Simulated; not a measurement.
# Mg2Na2Sb2, r2SCAN: a self-consistent calculation at fixed positions

Program: an electronic-structure code (development build), plane waves with its own PAW datasets. The cell is disordered. It was generated, and needn't be a real material.

## Input

Lengths are in Å, energies in eV and positions fractional. Keys for the starting density, mixing and convergence are left out.

```yaml
crystal:
  lattice:
    - [5.40334, 0.632528, -0.813633]
    - [0.431264, 6.277084, -0.092828]
    - [-0.345929, -0.421904, 5.625662]
  atoms:
    - { symbol: Mg, position: [0.758952, 0.194695, 0.025398] }
    - { symbol: Mg, position: [0.38387, 0.91757, 0.100216] }
    - { symbol: Na, position: [0.670226, 0.780949, 0.646159] }
    - { symbol: Na, position: [0.18676, 0.461074, 0.968484] }
    - { symbol: Sb, position: [0.464288, 0.325909, 0.513567] }
    - { symbol: Sb, position: [0.086418, 0.023719, 0.508497] }
kpoints:
  mp_grid: { grid: [4, 3, 3], shift: [0.0, 0.0, 0.5] }
magnetization:
  spin_polarized: false
scf:
  occupations: { method: gaussian, width: 0.0302 }
  lower_state_search: "off"
hamiltonian:
  pseudopotentials: { kind: paw }
  xc: r2scan
basis:
  ecutwfc: 500
```

## Result

- Free energy: -19827.9282 eV per cell, -3304.6547 eV per atom (its zero depends on the PAW datasets)
- Energy extrapolated to zero smearing: -19827.9273 eV per cell
- Valence electrons: 68
- k-points at the start of the run: 19
- Spin: not polarised

Electrons near each atom are the smooth valence density's integral over a sphere (radii in Å: Mg 1.40, Na 1.40, Sb 1.40). The spheres may overlap, only waves up to 11 Å⁻¹ are summed, and the values aren't ionic charges.

| Atom | Electrons |
|---|---|
| Mg 1 | 8.74 |
| Mg 2 | 8.76 |
| Na 3 | 8.24 |
| Na 4 | 8.24 |
| Sb 5 | 13.01 |
| Sb 6 | 13.01 |

Long-wave Fourier components of the smooth valence density, as the integral over the cell of the density times exp(-iG·r), in electrons:

| h k l | d, Å | Re | Im |
|---|---|---|---|
| 0 1 0 | 6.175 | 11.4 | -11.5 |
| 0 0 1 | 5.510 | -6.51 | 3.08 |
| 1 0 0 | 5.294 | -8.26 | -6.70 |
| 1 1 0 | 4.403 | 5.28 | 2.18 |
| 1 0 -1 | 4.276 | 7.03 | 0.58 |
| 0 1 -1 | 4.230 | -2.15 | 5.82 |
| 0 1 1 | 4.002 | -8.59 | -3.57 |
| 1 1 -1 | 3.854 | -1.75 | 5.13 |
| 1 -1 0 | 3.721 | 6.12 | 1.27 |
| 1 0 1 | 3.481 | -3.22 | 1.31 |
| 1 -1 -1 | 3.253 | -26.7 | 6.14 |
| 1 1 1 | 3.135 | -8.08 | -4.98 |
| 0 2 0 | 3.088 | 1.31 | 12.0 |
| 1 -1 1 | 2.938 | -33.7 | 25.0 |

This state isn't known to be the ground state.
